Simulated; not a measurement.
# SrIrF2, a composed functional: a self-consistent calculation at fixed positions

Program: an electronic-structure code (development build), plane waves with its own PAW datasets. The cell is a known structure type with other elements put in, at an estimated volume. It was generated, and needn't be a real material.

## Input

Lengths are in Å, energies in eV and positions fractional. Keys for the starting density, mixing and convergence are left out.

```yaml
crystal:
  lattice:
    - [4.160199, 0.0, 0.0]
    - [0.0, 4.160199, 0.0]
    - [0.0, 0.0, 3.622061]
  atoms:
    - { symbol: Sr, position: [0.5, 0.5, 0.5] }
    - { symbol: Ir, position: [0.0, 0.0, 0.0], spin: 1.0 }
    - { symbol: F, position: [0.5, 0.0, 0.0] }
    - { symbol: F, position: [0.0, 0.5, 0.0] }
kpoints:
  mp_grid: { grid: [4, 4, 5], shift: [0, 0, 0] }
magnetization:
  spin_polarized: true
scf:
  occupations: { method: fermi_dirac, width: 0.0306 }
hamiltonian:
  pseudopotentials: { kind: paw }
  xc: { exchange: pbesol, correlation: pbesol, exx: { coeff: 0.184 } }
basis:
  ecutwfc: 420
```

## Result

- Free energy: -16934.1538 eV per cell, -4233.5384 eV per atom (its zero depends on the PAW datasets)
- Energy extrapolated to zero smearing: -16934.1538 eV per cell
- Valence electrons: 41
- k-points at the start of the run: 18
- Spin: collinear, with every site's spin moment under 0.01 μB

Electrons near each atom are the smooth valence density's integral over a sphere (radii in Å: Sr 1.40, Ir 1.40, F 0.96). The spheres may overlap, only waves up to 11 Å⁻¹ are summed, and the values aren't ionic charges.

| Atom | Electrons |
|---|---|
| Sr 1 | 7.98 |
| Ir 2 | 16.10 |
| F 3 | 6.77 |
| F 4 | 6.77 |

Long-wave Fourier components of the smooth valence density, as its integral over the cell times exp(-iG·r), in electrons:

| h k l | d, Å | Re | Im |
|---|---|---|---|
| 0 1 0 | 4.160 | 6.69 | 0.00 |
| 1 0 0 | 4.160 | 6.69 | 0.00 |
| 0 0 1 | 3.622 | 17.6 | 0.00 |
| 1 1 0 | 2.942 | 3.73 | 0.00 |
| 1 -1 0 | 2.942 | 3.73 | 0.00 |
| 0 1 1 | 2.732 | 13.0 | 0.00 |
| 0 1 -1 | 2.732 | 13.0 | 0.00 |
| 1 0 1 | 2.732 | 13.0 | 0.00 |
| 1 0 -1 | 2.732 | 13.0 | 0.00 |
| 1 1 1 | 2.284 | -4.99 | 0.00 |
| 1 1 -1 | 2.284 | -4.99 | 0.00 |
| 1 -1 1 | 2.284 | -4.99 | 0.00 |
| 1 -1 -1 | 2.284 | -4.99 | 0.00 |
| 0 2 0 | 2.080 | 17.0 | 0.00 |

This state isn't known to be the ground state.
